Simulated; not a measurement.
# InAgCe, PBE with spin-orbit coupling: a self-consistent calculation at fixed positions

Program: an electronic-structure code (development build), plane waves with its own PAW datasets. The cell is a crystal's, with a point defect. It was generated, and needn't be a real material.

## Input

Lengths are in Å, energies in eV and positions fractional. Keys for the starting density, mixing and convergence are left out.

```yaml
crystal:
  lattice:
    - [0.004931, 3.583602, 3.59403]
    - [3.558104, 0.000219, 3.598742]
    - [3.539083, 3.569294, 0.01924]
  atoms:
    - { symbol: In, position: [0.497221, 0.506597, 0.460587] }
    - { symbol: Ag, position: [0.688577, 0.747196, 0.819721] }
    - { symbol: Ce, position: [0.972448, 0.052092, 0.951223], spin: 1, spin_axis: [0.70409, 0.7101, 0.00383] }
kpoints:
  mp_grid: { grid: [5, 4, 5], shift: [0.5, 0.5, 0.0] }
magnetization:
  noncollinear: true
  spin_orbit: true
scf:
  occupations: { method: fermi_dirac }
hamiltonian:
  pseudopotentials: { kind: paw_fr }
  xc: pbe
basis:
  ecutwfc: 420
```

## Result

- Free energy: -19774.4836 eV per cell, -6591.4945 eV per atom (its zero depends on the PAW datasets)
- Energy extrapolated to zero smearing: -19774.3508 eV per cell
- Valence electrons: 44
- k-points at the start of the run: 100
- Spin: spinor wavefunctions
- Total spin moment of the cell: about (0.1, 0.7, -0.1) μB

Electrons near each atom are the smooth valence density's integral over a sphere (radii in Å: In 1.40, Ag 1.40, Ce 1.40). The spheres may overlap, only waves up to 11 Å⁻¹ are summed, and the values aren't ionic charges. The spin moments are the program's own, under a smooth weight round each atom that overlaps its neighbours', so an atom can show some of a neighbour's spin and they needn't add up to the total.

| Atom | Electrons | Spin moment (x, y, z), μB |
|---|---|---|
| In 1 | 11.46 | 0.00, 0.00, 0.00 |
| Ag 2 | 18.17 | 0.00, 0.00, 0.00 |
| Ce 3 | 9.27 | 0.09, 0.61, -0.10 |

Long-wave Fourier components of the smooth valence density, as the integral over the cell of the density times exp(-iG·r), in electrons:

| h k l | d, Å | Re | Im |
|---|---|---|---|
| 1 1 1 | 4.131 | -3.01 | -16.2 |
| 0 1 0 | 4.131 | -3.29 | 13.3 |
| 1 0 0 | 4.124 | -8.44 | 15.0 |
| 0 0 1 | 4.102 | 3.79 | 13.4 |
| 1 1 0 | 3.587 | 1.50 | -6.65 |
| 1 0 1 | 3.576 | -0.53 | 5.69 |
| 0 1 1 | 3.546 | 1.40 | 7.36 |
| 2 1 1 | 2.538 | 19.6 | 6.34 |
| 1 2 1 | 2.530 | 20.4 | 0.40 |
| 0 1 -1 | 2.527 | 18.5 | 1.04 |
| 1 -1 0 | 2.523 | 19.3 | 5.84 |
| 1 0 -1 | 2.513 | 16.7 | 6.07 |
| 1 1 2 | 2.513 | 18.2 | -0.62 |
| 2 2 1 | 2.166 | -6.34 | 7.43 |

This state isn't known to be the ground state. An open f shell has many self-consistent states, and a run often ends in a higher one.
